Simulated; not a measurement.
# Ni2Ga5Cl2Sr3, a composed functional: a self-consistent calculation at fixed positions

Program: an electronic-structure code (development build), plane waves with its own PAW datasets. The cell is a known structure type with other elements put in, then strained and with its atoms displaced. It was generated, and needn't be a real material.

## Input

Lengths are in Å, energies in eV and positions fractional. Keys for the starting density, mixing and convergence are left out.

```yaml
crystal:
  lattice:
    - [0.033565, 4.139322, 0.002828]
    - [4.152125, 0.033565, 0.005634]
    - [2.075023, 2.077499, -12.993437]
  atoms:
    - { symbol: Ni, position: [0.919924, 0.959699, 0.160297] }
    - { symbol: Ni, position: [0.082026, 0.086455, 0.843647] }
    - { symbol: Ga, position: [0.985385, 0.996145, 0.007111] }
    - { symbol: Ga, position: [0.419985, 0.911299, 0.177836] }
    - { symbol: Ga, position: [0.890217, 0.442062, 0.175628] }
    - { symbol: Ga, position: [0.591943, 0.090342, 0.820972] }
    - { symbol: Ga, position: [0.098286, 0.595548, 0.826181] }
    - { symbol: Cl, position: [0.800055, 0.789795, 0.414566] }
    - { symbol: Cl, position: [0.192593, 0.203545, 0.585791] }
    - { symbol: Sr, position: [0.511807, 0.507449, 0.000197] }
    - { symbol: Sr, position: [0.346726, 0.333367, 0.311899] }
    - { symbol: Sr, position: [0.650093, 0.645711, 0.688716] }
kpoints:
  mp_grid: { grid: [5, 5, 2], shift: [0.0, 0.0, 0.0] }
magnetization:
  spin_polarized: false
scf:
  occupations: { method: gaussian, width: 0.0278 }
  lower_state_search: "off"
hamiltonian:
  pseudopotentials: { kind: paw }
  xc: { exchange: pbe, correlation: vwn5 }
basis:
  ecutwfc: 420
```

## Result

- Free energy: -43788.5793 eV per cell, -3649.0483 eV per atom (its zero depends on the PAW datasets)
- Energy extrapolated to zero smearing: -43788.5774 eV per cell
- Valence electrons: 145
- k-points at the start of the run: 26
- Spin: not polarised

Electrons near each atom are the smooth valence density's integral over a sphere (radii in Å: Ni 1.38, Ga 1.40, Cl 1.28, Sr 1.40). The spheres may overlap, only waves up to 11 Å⁻¹ are summed, and the values aren't ionic charges.

| Atom | Electrons |
|---|---|
| Ni 1 | 19.12 |
| Ni 2 | 18.94 |
| Ga 3 | 12.85 |
| Ga 4 | 12.85 |
| Ga 5 | 12.85 |
| Ga 6 | 12.82 |
| Ga 7 | 12.81 |
| Cl 8 | 6.24 |
| Cl 9 | 6.24 |
| Sr 10 | 8.33 |
| Sr 11 | 8.26 |
| Sr 12 | 8.25 |

Long-wave Fourier components of the smooth valence density, as its integral over the cell times exp(-iG·r), in electrons:

| h k l | d, Å | Re | Im |
|---|---|---|---|
| 0 0 1 | 12.998 | 45.2 | -0.81 |
| 0 0 2 | 6.499 | -28.1 | -0.65 |
| 0 0 3 | 4.332 | -43.6 | -0.24 |
| 0 1 0 | 4.101 | 27.4 | -1.91 |
| 0 1 1 | 4.098 | 25.8 | -2.24 |
| 1 0 0 | 4.088 | 25.8 | 2.54 |
| 1 0 1 | 4.087 | 28.1 | 1.63 |
| 0 1 -1 | 3.748 | 12.1 | 0.87 |
| 0 1 2 | 3.740 | 8.94 | -0.06 |
| 1 0 -1 | 3.737 | 8.59 | 1.55 |
| 1 0 2 | 3.733 | 15.5 | 0.27 |
| 0 0 4 | 3.249 | -18.7 | -0.68 |
| 0 1 -2 | 3.248 | -11.2 | 2.29 |
| 1 0 -2 | 3.240 | -12.5 | 0.17 |

This state isn't known to be the ground state.
